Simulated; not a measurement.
# Cl6K2, PBE: a self-consistent calculation at fixed positions

Program: an electronic-structure code (development build), plane waves with its own PAW datasets. The cell is a crystal's, with a point defect. It was generated, and needn't be a real material.

## Input

Lengths are in Å, energies in eV and positions fractional. Keys for the starting density, mixing and convergence are left out.

```yaml
crystal:
  lattice:
    - [0.02552, 4.593125, 4.715364]
    - [5.034558, 0.058268, 4.682616]
    - [5.057977, 4.583797, 0.034849]
  atoms:
    - { symbol: Cl, position: [0.778383, 0.214909, 0.250803] }
    - { symbol: Cl, position: [0.235375, 0.751492, 0.235253] }
    - { symbol: Cl, position: [0.234883, 0.76437, 0.770951] }
    - { symbol: Cl, position: [0.76327, 0.245221, 0.750879] }
    - { symbol: Cl, position: [0.224859, 0.228623, 0.765545] }
    - { symbol: Cl, position: [0.790776, 0.744888, 0.231797] }
    - { symbol: K, position: [0.247423, 0.250165, 0.240206] }
    - { symbol: K, position: [0.743922, 0.751559, 0.749856] }
kpoints:
  mp_grid: { grid: [4, 4, 4], shift: [0.5, 0.0, 0.0] }
magnetization:
  spin_polarized: false
scf:
  occupations: { method: fermi_dirac }
  lower_state_search: "off"
hamiltonian:
  pseudopotentials: { kind: paw }
  xc: pbe
basis:
  ecutwfc: 420
```

## Result

- Free energy: -9556.9365 eV per cell, -1194.6171 eV per atom (its zero depends on the PAW datasets)
- Energy extrapolated to zero smearing: -9556.6729 eV per cell
- Valence electrons: 60
- k-points at the start of the run: 32
- Spin: not polarised

Electrons near each atom are the smooth valence density's integral over a sphere (radii in Å: Cl 1.28, K 1.40). The spheres may overlap, only waves up to 11 Å⁻¹ are summed, and the values aren't ionic charges.

| Atom | Electrons |
|---|---|
| Cl 1 | 6.02 |
| Cl 2 | 5.95 |
| Cl 3 | 6.02 |
| Cl 4 | 5.95 |
| Cl 5 | 5.96 |
| Cl 6 | 5.97 |
| K 7 | 7.81 |
| K 8 | 7.81 |

Long-wave Fourier components of the smooth valence density, as its integral over the cell times exp(-iG·r), in electrons:

| h k l | d, Å | Re | Im |
|---|---|---|---|
| 1 1 1 | 5.527 | 3.61 | 0.09 |
| 1 0 0 | 5.489 | 4.70 | -0.16 |
| 0 0 1 | 5.469 | 2.87 | 0.00 |
| 0 1 0 | 5.434 | 2.57 | 0.14 |
| 0 1 1 | 5.033 | -2.90 | 1.26 |
| 1 1 0 | 4.681 | -2.57 | -0.24 |
| 1 0 1 | 4.559 | -2.89 | -2.83 |
| 1 2 1 | 3.428 | 3.35 | -0.09 |
| 1 0 -1 | 3.427 | 3.50 | -0.12 |
| 1 1 2 | 3.396 | 3.23 | 1.46 |
| 1 -1 0 | 3.362 | 3.24 | 0.23 |
| 2 1 1 | 3.290 | 3.68 | -0.21 |
| 0 1 -1 | 3.242 | 3.15 | 0.30 |
| 1 2 2 | 2.998 | 0.17 | 0.34 |

This state isn't known to be the ground state.
